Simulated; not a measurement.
# Bi4Cl8, RPBE with spin-orbit coupling: a self-consistent calculation at fixed positions

Program: an electronic-structure code (development build), plane waves with its own PAW datasets. The cell is a known structure type with other elements put in, at an estimated volume. It was generated, and needn't be a real material.

## Input

Lengths are in Å, energies in eV and positions fractional. Keys for the starting density, mixing and convergence are left out.

```yaml
crystal:
  lattice:
    - [9.110587, 0.0, 0.0]
    - [0.0, 7.765077, 0.0]
    - [0.0, 0.0, 4.588017]
  atoms:
    - { symbol: Bi, position: [0.087, 0.265, 0.25] }
    - { symbol: Bi, position: [0.913, 0.735, 0.75] }
    - { symbol: Bi, position: [0.587, 0.235, 0.75] }
    - { symbol: Bi, position: [0.413, 0.765, 0.25] }
    - { symbol: Cl, position: [0.07, 0.86, 0.25] }
    - { symbol: Cl, position: [0.93, 0.14, 0.75] }
    - { symbol: Cl, position: [0.57, 0.64, 0.75] }
    - { symbol: Cl, position: [0.43, 0.36, 0.25] }
    - { symbol: Cl, position: [0.83, 0.48, 0.25] }
    - { symbol: Cl, position: [0.17, 0.52, 0.75] }
    - { symbol: Cl, position: [0.33, 0.02, 0.75] }
    - { symbol: Cl, position: [0.67, 0.98, 0.25] }
kpoints:
  mp_grid: { grid: [2, 3, 4], shift: [0.5, 0.0, 0.0] }
magnetization:
  noncollinear: true
  spin_orbit: true
scf:
  occupations: { method: fermi_dirac }
hamiltonian:
  pseudopotentials: { kind: paw_fr }
  xc: rpbe
basis:
  ecutwfc: 420
```

## Result

- Free energy: -58488.9404 eV per cell, -4874.0784 eV per atom (its zero depends on the PAW datasets)
- Energy extrapolated to zero smearing: -58488.8023 eV per cell
- Valence electrons: 116
- k-points at the start of the run: 6
- Spin: spinor wavefunctions, with every site's spin moment under 0.01 μB

Electrons near each atom are the smooth valence density's integral over a sphere (radii in Å: Bi 1.40, Cl 1.28). The spheres may overlap, only waves up to 11 Å⁻¹ are summed, and the values aren't ionic charges.

| Atom | Electrons |
|---|---|
| Bi 1 | 12.59 |
| Bi 2 | 12.59 |
| Bi 3 | 12.59 |
| Bi 4 | 12.59 |
| Cl 5 | 6.19 |
| Cl 6 | 6.19 |
| Cl 7 | 6.19 |
| Cl 8 | 6.19 |
| Cl 9 | 6.16 |
| Cl 10 | 6.16 |
| Cl 11 | 6.16 |
| Cl 12 | 6.16 |

Long-wave Fourier components of the smooth valence density, as its integral over the cell times exp(-iG·r), in electrons:

| h k l | d, Å | Re | Im |
|---|---|---|---|
| 1 1 0 | 5.910 | -1.63 | 0.00 |
| 1 -1 0 | 5.910 | -1.63 | 0.00 |
| 2 0 0 | 4.555 | 22.1 | 0.00 |
| 1 0 1 | 4.098 | -12.3 | 0.00 |
| 1 0 -1 | 4.098 | 12.3 | 0.00 |
| 2 1 0 | 3.929 | -21.7 | 0.00 |
| 2 -1 0 | 3.929 | 21.7 | 0.00 |
| 0 2 0 | 3.882 | -23.9 | 0.00 |
| 1 1 1 | 3.624 | -20.5 | 0.00 |
| 1 1 -1 | 3.624 | 20.5 | 0.00 |
| 1 -1 1 | 3.624 | 20.5 | 0.00 |
| 1 -1 -1 | 3.624 | -20.5 | 0.00 |
| 1 2 0 | 3.572 | 7.06 | 0.00 |
| 1 -2 0 | 3.572 | -7.06 | 0.00 |

This state isn't known to be the ground state.
